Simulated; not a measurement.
# Ag2Ho2, PBE: a self-consistent calculation at fixed positions

Program: an electronic-structure code (development build), plane waves with its own PAW datasets. The cell is strained, with displaced atoms. It was generated, and needn't be a real material.

## Input

Lengths are in Å, energies in eV and positions fractional. Keys for the starting density, mixing and convergence are left out.

```yaml
crystal:
  lattice:
    - [3.500239, -0.028742, -3.513691]
    - [0.027491, 3.646626, 0.056233]
    - [3.535811, 0.083724, 3.549264]
  atoms:
    - { symbol: Ag, position: [0.001999, 0.042404, 0.981472] }
    - { symbol: Ag, position: [0.53102, 0.037567, 0.48012] }
    - { symbol: Ho, position: [0.042169, 0.464237, 0.50581] }
    - { symbol: Ho, position: [0.497685, 0.507572, 0.931057] }
kpoints:
  mp_grid: { grid: [4, 5, 4], shift: [0.5, 0.5, 0.5] }
magnetization:
  spin_polarized: false
scf:
  occupations: { method: fermi_dirac }
  lower_state_search: "off"
hamiltonian:
  pseudopotentials: { kind: paw }
  xc: pbe
basis:
  ecutwfc: 420
```

## Result

- Free energy: -37815.9723 eV per cell, -9453.9931 eV per atom (its zero depends on the PAW datasets)
- Energy extrapolated to zero smearing: -37815.2976 eV per cell
- Valence electrons: 80
- k-points at the start of the run: 40
- Spin: not polarised

Electrons near each atom are the smooth valence density's integral over a sphere (radii in Å: Ag 1.40, Ho 1.40). The spheres may overlap, only waves up to 11 Å⁻¹ are summed, and the values aren't ionic charges.

| Atom | Electrons |
|---|---|
| Ag 1 | 18.17 |
| Ag 2 | 18.18 |
| Ho 3 | 19.03 |
| Ho 4 | 19.02 |

Long-wave Fourier components of the smooth valence density, as its integral over the cell times exp(-iG·r), in electrons:

| h k l | d, Å | Re | Im |
|---|---|---|---|
| 0 0 1 | 5.008 | -1.59 | 7.88 |
| 1 0 0 | 4.959 | -0.30 | -1.90 |
| 0 1 0 | 3.645 | -2.46 | -9.82 |
| 1 0 -1 | 3.530 | -1.06 | 3.28 |
| 1 0 1 | 3.518 | 0.15 | -1.57 |
| 0 1 1 | 2.994 | 0.70 | -3.03 |
| 1 -1 0 | 2.953 | 1.16 | 9.77 |
| 1 1 0 | 2.921 | 0.65 | 1.83 |
| 0 1 -1 | 2.902 | 0.95 | 9.31 |
| 1 -1 -1 | 2.576 | 44.3 | -9.11 |
| 1 1 1 | 2.550 | 44.4 | -1.33 |
| 1 -1 1 | 2.512 | 41.5 | 5.40 |
| 0 0 2 | 2.504 | 40.4 | 13.3 |
| 1 1 -1 | 2.497 | 41.5 | -15.2 |

This state isn't known to be the ground state.
